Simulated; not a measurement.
# Co2O4Cs2, a composed functional: a self-consistent calculation at fixed positions

Program: an electronic-structure code (development build), plane waves with its own PAW datasets. The cell is a known structure type with other elements put in, at an estimated volume. It was generated, and needn't be a real material.

## Input

Lengths are in Å, energies in eV and positions fractional. Keys for the starting density, mixing and convergence are left out.

```yaml
crystal:
  lattice:
    - [5.14262307, 0.0, 0.0]
    - [2.57131153, -6.00465346, 0.0]
    - [0.0, 0.0, -5.3495102]
  atoms:
    - { symbol: Co, position: [0.0, 0.0, 0.75] }
    - { symbol: Co, position: [0.0, 0.0, 0.25] }
    - { symbol: O, position: [0.103, 0.794, 0.0] }
    - { symbol: O, position: [0.897, 0.206, 0.5] }
    - { symbol: O, position: [0.897, 0.206, 0.0] }
    - { symbol: O, position: [0.103, 0.794, 0.5] }
    - { symbol: Cs, position: [0.319, 0.362, 0.75] }
    - { symbol: Cs, position: [0.681, 0.638, 0.25] }
kpoints:
  mp_grid: { grid: [4, 3, 4], shift: [0.0, 0.0, 0.0] }
magnetization:
  spin_polarized: false
scf:
  occupations: { method: fermi_dirac }
  lower_state_search: "off"
hamiltonian:
  pseudopotentials: { kind: paw }
  xc: { exchange: r2scan, correlation: pbe }
basis:
  ecutwfc: 500
```

## Result

- Free energy: -23906.4808 eV per cell, -2988.3101 eV per atom (its zero depends on the PAW datasets)
- Energy extrapolated to zero smearing: -23906.3739 eV per cell
- Valence electrons: 76
- k-points at the start of the run: 21
- Spin: not polarised

Electrons near each atom are the smooth valence density's integral over a sphere (radii in Å: Co 1.39, O 0.95, Cs 1.40). The spheres may overlap, only waves up to 11 Å⁻¹ are summed, and the values aren't ionic charges.

| Atom | Electrons |
|---|---|
| Co 1 | 17.96 |
| Co 2 | 17.96 |
| O 3 | 5.69 |
| O 4 | 5.69 |
| O 5 | 5.69 |
| O 6 | 5.69 |
| Cs 7 | 6.71 |
| Cs 8 | 6.71 |

Long-wave Fourier components of the smooth valence density, as the integral over the cell of the density times exp(-iG·r), in electrons:

| h k l | d, Å | Re | Im |
|---|---|---|---|
| 0 1 0 | 6.005 | 28.6 | 0.00 |
| 1 0 0 | 4.727 | 42.2 | 0.00 |
| 1 1 0 | 4.727 | 42.2 | 0.00 |
| 0 1 1 | 3.994 | 7.22 | 0.00 |
| 0 1 -1 | 3.994 | -7.22 | 0.00 |
| 1 0 1 | 3.542 | 7.31 | 0.00 |
| 1 0 -1 | 3.542 | -7.31 | 0.00 |
| 1 1 1 | 3.542 | -7.31 | 0.00 |
| 1 1 -1 | 3.542 | 7.31 | 0.00 |
| 1 2 0 | 3.159 | 25.0 | 0.00 |
| 1 -1 0 | 3.159 | 25.0 | 0.00 |
| 0 2 0 | 3.002 | 8.52 | 0.00 |
| 1 2 1 | 2.720 | 1.26 | 0.00 |
| 1 2 -1 | 2.720 | -1.26 | 0.00 |

This state isn't known to be the ground state. Spin polarisation was switched off, and a magnetic state may lie much lower.
